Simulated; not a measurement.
# InNSc3, r2SCAN: a self-consistent calculation at fixed positions

Program: an electronic-structure code (development build), plane waves with its own PAW datasets. The cell is a known structure type with other elements put in, at an estimated volume, with no exact symmetry. It was generated, and needn't be a real material.

## Input

Lengths are in Å, energies in eV and positions fractional. Keys for the starting density, mixing and convergence are left out.

```yaml
crystal:
  lattice:
    - [4.46213691, 0.03500348, -0.04684169]
    - [0.03500348, 4.46961717, 0.04376667]
    - [-0.04684169, 0.04376667, 4.53722127]
  atoms:
    - { symbol: In, position: [0.992059, 0.997947, 0.998113] }
    - { symbol: "N", position: [0.502172, 0.492803, 0.490484] }
    - { symbol: Sc, position: [0.50501, 0.498523, 0.991794] }
    - { symbol: Sc, position: [0.000953, 0.503788, 0.493545] }
    - { symbol: Sc, position: [0.497289, 0.998653, 0.506247] }
kpoints:
  mp_grid: { grid: [4, 4, 4], shift: [0.5, 0.0, 0.5] }
magnetization:
  spin_polarized: false
scf:
  occupations: { method: fermi_dirac }
  lower_state_search: "off"
hamiltonian:
  pseudopotentials: { kind: paw }
  xc: r2scan
basis:
  ecutwfc: 500
```

## Result

- Free energy: -12424.7772 eV per cell, -2484.9554 eV per atom (its zero depends on the PAW datasets)
- Energy extrapolated to zero smearing: -12424.7386 eV per cell
- Valence electrons: 51
- k-points at the start of the run: 32
- Spin: not polarised

Electrons near each atom are the smooth valence density's integral over a sphere (radii in Å: In 1.40, N 1.02, Sc 1.40). The spheres may overlap, only waves up to 11 Å⁻¹ are summed, and the values aren't ionic charges.

| Atom | Electrons |
|---|---|
| In 1 | 11.66 |
| N 2 | 4.93 |
| Sc 3 | 9.61 |
| Sc 4 | 9.65 |
| Sc 5 | 9.64 |

Long-wave Fourier components of the smooth valence density, as the integral over the cell of the density times exp(-iG·r), in electrons:

| h k l | d, Å | Re | Im |
|---|---|---|---|
| 0 0 1 | 4.536 | -2.51 | 0.29 |
| 0 1 0 | 4.469 | -2.49 | 0.13 |
| 1 0 0 | 4.461 | -2.51 | 0.63 |
| 0 1 1 | 3.215 | 5.08 | 0.50 |
| 1 0 -1 | 3.215 | 5.09 | 1.27 |
| 1 1 0 | 3.183 | 5.02 | 0.50 |
| 0 1 -1 | 3.152 | 4.99 | -0.50 |
| 1 0 1 | 3.148 | 4.97 | 0.15 |
| 1 -1 0 | 3.132 | 4.94 | -0.36 |
| 1 -1 -1 | 2.612 | 20.1 | 0.17 |
| 1 1 -1 | 2.607 | 20.0 | -0.02 |
| 1 1 1 | 2.604 | 20.1 | 0.35 |
| 1 -1 1 | 2.544 | 19.5 | 0.52 |
| 0 0 2 | 2.268 | 22.5 | 0.95 |

This state isn't known to be the ground state.
